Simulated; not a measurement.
# Te4Au4I4, r2SCAN: a self-consistent calculation at fixed positions

Program: an electronic-structure code (development build), plane waves with its own PAW datasets. The cell is a slab in vacuum. It was generated, and needn't be a real material.

## Input

Lengths are in Å, energies in eV and positions fractional. Keys for the starting density, mixing and convergence are left out.

```yaml
crystal:
  lattice:
    - [7.43886, 0.0, 0.0]
    - [-2.007984, 7.157218, 0.0]
    - [0.0, 0.0, 23.15087171]
  atoms:
    - { symbol: Te, position: [0.993854, 0.633646, 0.46936378] }
    - { symbol: Te, position: [0.503417, 0.281877, 0.63180393] }
    - { symbol: Te, position: [0.005539, 0.343544, 0.37422774] }
    - { symbol: Te, position: [0.479534, 0.6509, 0.53439884] }
    - { symbol: Au, position: [0.220661, 0.457566, 0.45912614] }
    - { symbol: Au, position: [0.25173, 0.50777, 0.6328432] }
    - { symbol: Au, position: [0.762835, 0.514146, 0.3671568] }
    - { symbol: Au, position: [0.73119, 0.436208, 0.54462974] }
    - { symbol: I, position: [0.399966, 0.177242, 0.44968418] }
    - { symbol: I, position: [0.130786, 0.820375, 0.61530789] }
    - { symbol: I, position: [0.642291, 0.830903, 0.3925975] }
    - { symbol: I, position: [0.925911, 0.16756, 0.56367296] }
kpoints:
  mp_grid: { grid: [3, 3, 1], shift: [0.0, 0.0, 0.0] }
magnetization:
  spin_polarized: false
scf:
  occupations: { method: fermi_dirac }
  lower_state_search: "off"
hamiltonian:
  pseudopotentials: { kind: paw }
  xc: r2scan
efield:
  axis: 3
  dipole_correction: true
basis:
  ecutwfc: 500
```

## Result

- Free energy: -110743.2229 eV per cell, -9228.6019 eV per atom (its zero depends on the PAW datasets)
- Energy extrapolated to zero smearing: -110743.1402 eV per cell
- Valence electrons: 208
- k-points at the start of the run: 5
- Spin: not polarised

Electrons near each atom are the smooth valence density's integral over a sphere (radii in Å: Te 1.40, Au 1.40, I 1.40). The spheres may overlap, only waves up to 11 Å⁻¹ are summed, and the values aren't ionic charges.

| Atom | Electrons |
|---|---|
| Te 1 | 14.08 |
| Te 2 | 13.95 |
| Te 3 | 14.18 |
| Te 4 | 13.91 |
| Au 5 | 18.06 |
| Au 6 | 17.69 |
| Au 7 | 17.81 |
| Au 8 | 17.80 |
| I 9 | 15.05 |
| I 10 | 15.02 |
| I 11 | 15.02 |
| I 12 | 15.02 |

Long-wave Fourier components of the smooth valence density, as its integral over the cell times exp(-iG·r), in electrons:

| h k l | d, Å | Re | Im |
|---|---|---|---|
| 0 0 1 | 23.151 | -172 | 3.17 |
| 0 0 2 | 11.575 | 84.5 | -3.67 |
| 0 0 3 | 7.717 | 3.17 | 1.11 |
| 1 0 0 | 7.162 | 4.52 | -2.73 |
| 0 1 0 | 7.157 | -67.1 | -12.5 |
| 1 0 1 | 6.842 | 21.9 | -4.18 |
| 1 0 -1 | 6.842 | -29.0 | 9.42 |
| 0 1 1 | 6.838 | 57.5 | 13.7 |
| 0 1 -1 | 6.838 | 52.0 | 6.13 |
| 1 0 2 | 6.091 | -27.4 | 4.29 |
| 1 0 -2 | 6.091 | 29.5 | -9.35 |
| 0 1 2 | 6.088 | -30.2 | -9.41 |
| 0 1 -2 | 6.088 | -22.5 | 1.08 |
| 1 -1 0 | 5.926 | -7.35 | 0.37 |

This state isn't known to be the ground state.
